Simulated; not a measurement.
# In3Rh3Sm3, PBE: a self-consistent calculation at fixed positions

Program: an electronic-structure code (development build), plane waves with its own PAW datasets. The cell matches entry 1534768 of the Crystallography Open Database, at 0.964 times its volume per atom.

## Input

Lengths are in Å, energies in eV and positions fractional. Keys for the starting density, mixing and convergence are left out.

```yaml
crystal:
  lattice:
    - [7.41696877, 0.0, 0.0]
    - [-3.70848438, 6.42327886, 0.0]
    - [0.0, 0.0, 3.92632259]
  atoms:
    - { symbol: In, position: [0.74758, 0.0, 0.0] }
    - { symbol: In, position: [0.25242, 0.25242, 0.0] }
    - { symbol: In, position: [0.0, 0.74758, 0.0] }
    - { symbol: Rh, position: [0.0, 0.0, 0.5], spin: 1.0 }
    - { symbol: Rh, position: [0.3333, 0.6667, 0.0], spin: 1.0 }
    - { symbol: Rh, position: [0.6667, 0.3333, 0.0], spin: 1.0 }
    - { symbol: Sm, position: [0.40915, 0.0, 0.5], spin: -5.0 }
    - { symbol: Sm, position: [0.59085, 0.59085, 0.5], spin: -5.0 }
    - { symbol: Sm, position: [0.0, 0.40915, 0.5], spin: -5.0 }
kpoints:
  mp_grid: { grid: [3, 3, 5], shift: [0.0, 0.0, 0.0] }
magnetization:
  spin_polarized: true
scf:
  occupations: { method: gaussian, width: 0.2747 }
hamiltonian:
  pseudopotentials: { kind: paw }
  xc: pbe
basis:
  ecutwfc: 420
```

## Result

- Free energy: -60741.1613 eV per cell, -6749.0179 eV per atom (its zero depends on the PAW datasets)
- Energy extrapolated to zero smearing: -60740.7044 eV per cell
- Valence electrons: 138
- k-points at the start of the run: 12
- Spin: collinear
- Total spin moment of the cell: about -17.3 μB

Electrons near each atom are the smooth valence density's integral over a sphere (radii in Å: In 1.40, Rh 1.40, Sm 1.40). The spheres may overlap, only waves up to 11 Å⁻¹ are summed, and the values aren't ionic charges. The spin moments are the program's own, from other spheres that don't overlap.

| Atom | Electrons | Spin moment, μB |
|---|---|---|
| In 1 | 11.67 | -0.02 |
| In 2 | 11.67 | -0.02 |
| In 3 | 11.67 | -0.02 |
| Rh 4 | 16.43 | -0.01 |
| Rh 5 | 16.32 | 0.14 |
| Rh 6 | 16.32 | 0.14 |
| Sm 7 | 13.85 | -5.51 |
| Sm 8 | 13.85 | -5.51 |
| Sm 9 | 13.85 | -5.51 |

Long-wave Fourier components of the smooth valence density, as its integral over the cell times exp(-iG·r), in electrons:

| h k l | d, Å | Re | Im |
|---|---|---|---|
| 1 -1 0 | 6.423 | 1.63 | 0.00 |
| 0 1 0 | 6.423 | 1.65 | 0.00 |
| 1 0 0 | 6.423 | 1.65 | 0.00 |
| 0 0 1 | 3.926 | 8.04 | 0.00 |
| 1 -2 0 | 3.708 | 15.2 | -2.67 |
| 2 -1 0 | 3.708 | 15.2 | 2.67 |
| 1 1 0 | 3.708 | 15.2 | -2.67 |
| 1 -1 1 | 3.350 | -8.90 | 0.00 |
| 1 -1 -1 | 3.350 | -8.90 | 0.00 |
| 0 1 1 | 3.350 | -8.89 | 0.00 |
| 0 1 -1 | 3.350 | -8.89 | 0.00 |
| 1 0 1 | 3.350 | -8.89 | 0.00 |
| 1 0 -1 | 3.350 | -8.89 | 0.00 |
| 2 -2 0 | 3.212 | 9.04 | 0.00 |

This state isn't known to be the ground state. An open f shell has many self-consistent states, and a run often ends in a higher one.
